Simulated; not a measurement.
# C8U4Mo4, PBE: a self-consistent calculation at fixed positions

Program: an electronic-structure code (development build), plane waves with its own PAW datasets. The cell matches entry 2310550 of the Crystallography Open Database, at 1.020 times its volume per atom.

## Input

Lengths are in Å, energies in eV and positions fractional. Keys for the starting density, mixing and convergence are left out.

```yaml
crystal:
  lattice:
    - [5.662852, 0.0, 0.0]
    - [0.0, 3.270863, 0.0]
    - [0.0, 0.0, 11.053887]
  atoms:
    - { symbol: C, position: [0.153, 0.25, 0.752] }
    - { symbol: C, position: [0.347, 0.75, 0.252] }
    - { symbol: C, position: [0.653, 0.25, 0.748] }
    - { symbol: C, position: [0.847, 0.75, 0.248] }
    - { symbol: C, position: [0.751, 0.25, 0.005] }
    - { symbol: C, position: [0.749, 0.75, 0.505] }
    - { symbol: C, position: [0.251, 0.25, 0.495] }
    - { symbol: C, position: [0.249, 0.75, 0.995] }
    - { symbol: U, position: [0.0819, 0.25, 0.1521] }
    - { symbol: U, position: [0.4181, 0.75, 0.6521] }
    - { symbol: U, position: [0.5819, 0.25, 0.3479] }
    - { symbol: U, position: [0.9181, 0.75, 0.8479] }
    - { symbol: Mo, position: [0.4191, 0.25, 0.8986] }
    - { symbol: Mo, position: [0.0809, 0.75, 0.3986] }
    - { symbol: Mo, position: [0.9191, 0.25, 0.6014] }
    - { symbol: Mo, position: [0.5809, 0.75, 0.1014] }
kpoints:
  mp_grid: { grid: [3, 6, 2], shift: [0.0, 0.0, 0.5] }
magnetization:
  spin_polarized: false
scf:
  occupations: { method: fermi_dirac }
  lower_state_search: "off"
hamiltonian:
  pseudopotentials: { kind: paw }
  xc: pbe
basis:
  ecutwfc: 420
```

## Result

- Free energy: -78198.3240 eV per cell, -4887.3953 eV per atom (its zero depends on the PAW datasets)
- Energy extrapolated to zero smearing: -78198.0686 eV per cell
- Valence electrons: 144
- k-points at the start of the run: 8
- Spin: not polarised

Electrons near each atom are the smooth valence density's integral over a sphere (radii in Å: C 1.06, U 1.40, Mo 1.40). The spheres may overlap, only waves up to 11 Å⁻¹ are summed, and the values aren't ionic charges.

| Atom | Electrons |
|---|---|
| C 1 | 4.00 |
| C 2 | 4.00 |
| C 3 | 4.00 |
| C 4 | 4.00 |
| C 5 | 3.85 |
| C 6 | 3.85 |
| C 7 | 3.85 |
| C 8 | 3.85 |
| U 9 | 11.12 |
| U 10 | 11.12 |
| U 11 | 11.12 |
| U 12 | 11.12 |
| Mo 13 | 12.96 |
| Mo 14 | 12.96 |
| Mo 15 | 12.96 |
| Mo 16 | 12.96 |

Long-wave Fourier components of the smooth valence density, as the integral over the cell of the density times exp(-iG·r), in electrons:

| h k l | d, Å | Re | Im |
|---|---|---|---|
| 0 0 2 | 5.527 | -0.52 | 0.00 |
| 1 0 1 | 5.040 | -11.3 | 0.00 |
| 1 0 -1 | 5.040 | -11.3 | 0.00 |
| 1 0 2 | 3.955 | 4.42 | 0.00 |
| 1 0 -2 | 3.955 | -4.42 | 0.00 |
| 0 1 1 | 3.136 | 9.73 | 0.00 |
| 0 1 -1 | 3.136 | -9.73 | 0.00 |
| 1 0 3 | 3.088 | -9.97 | 0.00 |
| 1 0 -3 | 3.088 | -9.97 | 0.00 |
| 2 0 0 | 2.831 | 13.3 | 0.00 |
| 0 0 4 | 2.764 | -20.2 | 0.00 |
| 1 1 1 | 2.744 | -7.58 | 0.00 |
| 1 1 -1 | 2.744 | -7.58 | 0.00 |
| 1 -1 1 | 2.744 | 7.58 | 0.00 |

This state isn't known to be the ground state.
